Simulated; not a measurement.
# Se4Tl2Fe2, PBEsol with spin-orbit coupling: a self-consistent calculation at fixed positions

Program: an electronic-structure code (development build), plane waves with its own PAW datasets. The cell is strained, with displaced atoms. It was generated, and needn't be a real material.

## Input

Lengths are in Å, energies in eV and positions fractional. Keys for the starting density, mixing and convergence are left out.

```yaml
crystal:
  lattice:
    - [0.148406, 5.545776, 0.044147]
    - [5.654527, -2.61106, -0.151099]
    - [3.34683, 0.040318, -6.342407]
  atoms:
    - { symbol: Se, position: [0.555024, 0.06861, 0.70849] }
    - { symbol: Se, position: [0.456472, 0.930116, 0.284869] }
    - { symbol: Tl, position: [0.154335, 0.358799, 0.370268] }
    - { symbol: Tl, position: [0.851634, 0.64603, 0.623424] }
    - { symbol: Fe, position: [0.2249, 0.998075, 0.998447] }
    - { symbol: Fe, position: [0.769487, 0.998072, 0.998045] }
    - { symbol: Se, position: [0.205867, 0.35801, 0.891818] }
    - { symbol: Se, position: [0.8368, 0.657122, 0.093356] }
kpoints:
  mp_grid: { grid: [4, 4, 3], shift: [0.5, 0.5, 0.5] }
magnetization:
  noncollinear: true
  spin_orbit: true
scf:
  occupations: { method: fermi_dirac, width: 0.012 }
hamiltonian:
  pseudopotentials: { kind: paw_fr }
  xc: pbesol
basis:
  ecutwfc: 420
```

## Result

- Free energy: -53257.5235 eV per cell, -6657.1904 eV per atom (its zero depends on the PAW datasets)
- Energy extrapolated to zero smearing: -53257.5229 eV per cell
- Valence electrons: 122
- k-points at the start of the run: 24
- Spin: spinor wavefunctions, with every site's spin moment under 0.01 μB

Electrons near each atom are the smooth valence density's integral over a sphere (radii in Å: Se 1.40, Tl 1.40, Fe 1.40). The spheres may overlap, only waves up to 11 Å⁻¹ are summed, and the values aren't ionic charges.

| Atom | Electrons |
|---|---|
| Se 1 | 14.92 |
| Se 2 | 14.92 |
| Tl 3 | 11.16 |
| Tl 4 | 11.15 |
| Fe 5 | 16.28 |
| Fe 6 | 16.05 |
| Se 7 | 15.20 |
| Se 8 | 15.29 |

Long-wave Fourier components of the smooth valence density, as its integral over the cell times exp(-iG·r), in electrons:

| h k l | d, Å | Re | Im |
|---|---|---|---|
| 0 0 1 | 6.265 | 30.3 | 0.97 |
| 0 1 1 | 5.391 | 31.3 | 0.78 |
| 0 1 0 | 5.000 | 24.3 | 1.39 |
| 1 0 0 | 4.966 | 0.32 | -0.69 |
| 1 -1 0 | 4.733 | -3.85 | -0.09 |
| 1 0 1 | 4.405 | 5.99 | -1.87 |
| 1 -1 -1 | 4.321 | 14.1 | -2.98 |
| 0 1 2 | 3.540 | 27.9 | 0.72 |
| 1 0 -1 | 3.524 | 13.6 | 0.13 |
| 1 -1 1 | 3.397 | 17.0 | 0.11 |
| 1 1 1 | 3.221 | -17.4 | 2.89 |
| 0 1 -1 | 3.219 | 2.78 | 1.79 |
| 0 0 2 | 3.132 | 9.98 | 0.28 |
| 1 -2 -1 | 3.063 | -9.54 | 1.89 |

This state isn't known to be the ground state.
